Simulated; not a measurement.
# MnO6MoBa2, PBEsol: a self-consistent calculation at fixed positions

Program: an electronic-structure code (development build), plane waves with its own PAW datasets. The cell is disordered. It was generated, and needn't be a real material.

## Input

Lengths are in Å, energies in eV and positions fractional. Keys for the starting density, mixing and convergence are left out.

```yaml
crystal:
  lattice:
    - [5.426799, 0.09939, -0.333356]
    - [1.098458, 5.411135, 0.255415]
    - [0.603411, 1.135854, 4.885676]
  atoms:
    - { symbol: Mn, position: [0.53592, 0.66537, 0.066695] }
    - { symbol: O, position: [0.245426, 0.128083, 0.00555] }
    - { symbol: O, position: [0.268731, 0.101499, 0.680102] }
    - { symbol: O, position: [0.764985, 0.274408, 0.642211] }
    - { symbol: O, position: [0.992615, 0.037117, 0.591042] }
    - { symbol: O, position: [0.654233, 0.62712, 0.472577] }
    - { symbol: O, position: [0.156914, 0.847007, 0.863863] }
    - { symbol: Mo, position: [0.367912, 0.468177, 0.72997] }
    - { symbol: Ba, position: [0.672406, 0.088733, 0.221042] }
    - { symbol: Ba, position: [0.067369, 0.470426, 0.258176] }
kpoints:
  mp_grid: { grid: [4, 4, 4], shift: [0.5, 0.0, 0.0] }
magnetization:
  spin_polarized: false
scf:
  occupations: { method: gaussian, width: 0.159 }
  lower_state_search: "off"
hamiltonian:
  pseudopotentials: { kind: paw }
  xc: pbesol
basis:
  ecutwfc: 420
```

## Result

- Free energy: -23838.4258 eV per cell, -2383.8426 eV per atom (its zero depends on the PAW datasets)
- Energy extrapolated to zero smearing: -23838.3614 eV per cell
- Valence electrons: 85
- k-points at the start of the run: 32
- Spin: not polarised

Electrons near each atom are the smooth valence density's integral over a sphere (radii in Å: Mn 1.40, O 0.95, Mo 1.40, Ba 1.40). The spheres may overlap, only waves up to 11 Å⁻¹ are summed, and the values aren't ionic charges.

| Atom | Electrons |
|---|---|
| Mn 1 | 14.42 |
| O 2 | 5.56 |
| O 3 | 5.54 |
| O 4 | 5.50 |
| O 5 | 5.53 |
| O 6 | 5.57 |
| O 7 | 5.54 |
| Mo 8 | 12.61 |
| Ba 9 | 7.55 |
| Ba 10 | 7.64 |

Long-wave Fourier components of the smooth valence density, as its integral over the cell times exp(-iG·r), in electrons:

| h k l | d, Å | Re | Im |
|---|---|---|---|
| 1 0 0 | 5.313 | -12.1 | -7.27 |
| 0 1 0 | 5.181 | -6.84 | -1.19 |
| 0 0 1 | 4.837 | 4.71 | 7.51 |
| 0 1 1 | 4.171 | 7.17 | 12.2 |
| 1 1 0 | 4.157 | 10.8 | -10.9 |
| 1 1 1 | 3.583 | -4.64 | 8.36 |
| 1 0 1 | 3.581 | 3.91 | -7.27 |
| 1 0 -1 | 3.572 | -23.0 | -9.96 |
| 1 -1 0 | 3.381 | 16.0 | 6.39 |
| 0 1 -1 | 3.124 | -6.96 | 6.66 |
| 1 -1 -1 | 3.044 | -6.38 | -5.44 |
| 1 1 -1 | 2.848 | 1.85 | -16.8 |
| 2 0 0 | 2.656 | -2.44 | -7.13 |
| 0 2 1 | 2.610 | -14.3 | -0.55 |

This state isn't known to be the ground state.
